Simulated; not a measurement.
# Ag4Br4, PBE: a self-consistent calculation at fixed positions

Program: an electronic-structure code (development build), plane waves with its own PAW datasets. The cell is a known structure type with other elements put in, then strained and with its atoms displaced. It was generated, and needn't be a real material.

## Input

Lengths are in Å, energies in eV and positions fractional. Keys for the starting density, mixing and convergence are left out.

```yaml
crystal:
  lattice:
    - [4.212131, -0.050957, -0.117278]
    - [-0.050957, 4.065463, -0.092357]
    - [-0.370167, -0.291509, 13.350256]
  atoms:
    - { symbol: Ag, position: [0.054741, 0.045546, 0.004706] }
    - { symbol: Ag, position: [0.433506, 0.005, 0.490773] }
    - { symbol: Ag, position: [0.494514, 0.458801, 0.992066] }
    - { symbol: Ag, position: [0.945715, 0.467515, 0.518693] }
    - { symbol: Br, position: [0.286757, 0.281832, 0.137104] }
    - { symbol: Br, position: [0.31137, 0.267515, 0.66568] }
    - { symbol: Br, position: [0.723832, 0.847864, 0.359192] }
    - { symbol: Br, position: [0.736908, 0.792861, 0.84314] }
kpoints:
  mp_grid: { grid: [4, 5, 2], shift: [0.0, 0.0, 0.0] }
magnetization:
  spin_polarized: false
scf:
  occupations: { method: fermi_dirac }
  lower_state_search: "off"
hamiltonian:
  pseudopotentials: { kind: paw }
  xc: pbe
basis:
  ecutwfc: 420
```

## Result

- Free energy: -41495.3666 eV per cell, -5186.9208 eV per atom (its zero depends on the PAW datasets)
- Energy extrapolated to zero smearing: -41495.3666 eV per cell
- Valence electrons: 104
- k-points at the start of the run: 22
- Spin: not polarised

Electrons near each atom are the smooth valence density's integral over a sphere (radii in Å: Ag 1.40, Br 1.40). The spheres may overlap, only waves up to 11 Å⁻¹ are summed, and the values aren't ionic charges.

| Atom | Electrons |
|---|---|
| Ag 1 | 18.37 |
| Ag 2 | 18.17 |
| Ag 3 | 18.19 |
| Ag 4 | 17.93 |
| Br 5 | 6.50 |
| Br 6 | 6.02 |
| Br 7 | 6.17 |
| Br 8 | 6.02 |

Long-wave Fourier components of the smooth valence density, as its integral over the cell times exp(-iG·r), in electrons:

| h k l | d, Å | Re | Im |
|---|---|---|---|
| 0 0 1 | 13.324 | 0.56 | 2.60 |
| 0 0 2 | 6.662 | 61.1 | -1.08 |
| 0 0 3 | 4.441 | 1.21 | -0.12 |
| 1 0 0 | 4.206 | -4.22 | -6.36 |
| 1 0 -1 | 4.078 | 0.29 | -6.44 |
| 0 1 0 | 4.061 | 2.49 | -12.4 |
| 1 0 1 | 3.948 | -1.86 | -4.52 |
| 0 1 -1 | 3.935 | -1.83 | -0.63 |
| 0 1 1 | 3.837 | -1.51 | -9.23 |
| 1 0 -2 | 3.651 | 12.9 | -0.74 |
| 0 1 -2 | 3.540 | 13.5 | -17.2 |
| 1 0 2 | 3.469 | -11.3 | -11.7 |
| 0 1 2 | 3.400 | -12.7 | -3.75 |
| 0 0 4 | 3.331 | 41.2 | -1.76 |

This state isn't known to be the ground state.
